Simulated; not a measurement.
# Ba2ZnN2, r2SCAN: a self-consistent calculation at fixed positions

Program: an electronic-structure code (development build), plane waves with its own PAW datasets. The cell is strained, with displaced atoms. It was generated, and needn't be a real material.

## Input

Lengths are in Å, energies in eV and positions fractional. Keys for the starting density, mixing and convergence are left out.

```yaml
crystal:
  lattice:
    - [-0.056339, 4.185781, 0.016079]
    - [4.02352, -0.056339, -0.04673]
    - [2.057057, 2.039442, -6.532349]
  atoms:
    - { symbol: Ba, position: [0.330476, 0.385147, 0.299164] }
    - { symbol: Ba, position: [0.603625, 0.71807, 0.682985] }
    - { symbol: Zn, position: [0.036173, 0.000423, 0.983155] }
    - { symbol: "N", position: [0.163028, 0.125277, 0.711675] }
    - { symbol: "N", position: [0.853803, 0.894458, 0.280322] }
kpoints:
  mp_grid: { grid: [5, 5, 3], shift: [0.5, 0.0, 0.5] }
magnetization:
  spin_polarized: false
scf:
  occupations: { method: fermi_dirac }
  lower_state_search: "off"
hamiltonian:
  pseudopotentials: { kind: paw }
  xc: r2scan
basis:
  ecutwfc: 500
```

## Result

- Free energy: -16026.8254 eV per cell, -3205.3651 eV per atom (its zero depends on the PAW datasets)
- Energy extrapolated to zero smearing: -16026.8240 eV per cell
- Valence electrons: 42
- k-points at the start of the run: 38
- Spin: not polarised

Electrons near each atom are the smooth valence density's integral over a sphere (radii in Å: Ba 1.40, Zn 1.40, N 1.02). The spheres may overlap, only waves up to 11 Å⁻¹ are summed, and the values aren't ionic charges.

| Atom | Electrons |
|---|---|
| Ba 1 | 7.41 |
| Ba 2 | 7.47 |
| Zn 3 | 11.94 |
| N 4 | 4.85 |
| N 5 | 4.70 |

Long-wave Fourier components of the smooth valence density, as the integral over the cell of the density times exp(-iG·r), in electrons:

| h k l | d, Å | Re | Im |
|---|---|---|---|
| 0 0 1 | 6.516 | 3.27 | 0.78 |
| 1 0 0 | 3.993 | 7.53 | -3.80 |
| 1 0 1 | 3.976 | 10.6 | -2.62 |
| 0 1 1 | 3.868 | 7.45 | 2.48 |
| 0 1 0 | 3.818 | 11.0 | 1.18 |
| 0 0 2 | 3.258 | -4.53 | 0.80 |
| 1 0 -1 | 3.025 | 7.88 | -1.28 |
| 1 0 2 | 3.003 | 8.85 | 2.02 |
| 0 1 2 | 2.985 | 7.81 | 0.47 |
| 1 -1 0 | 2.940 | 20.4 | 1.43 |
| 0 1 -1 | 2.918 | 8.70 | -2.81 |
| 1 1 1 | 2.861 | 21.0 | -2.01 |
| 1 -1 -1 | 2.702 | 3.67 | -2.97 |
| 1 -1 1 | 2.658 | 5.58 | -2.43 |

This state isn't known to be the ground state.
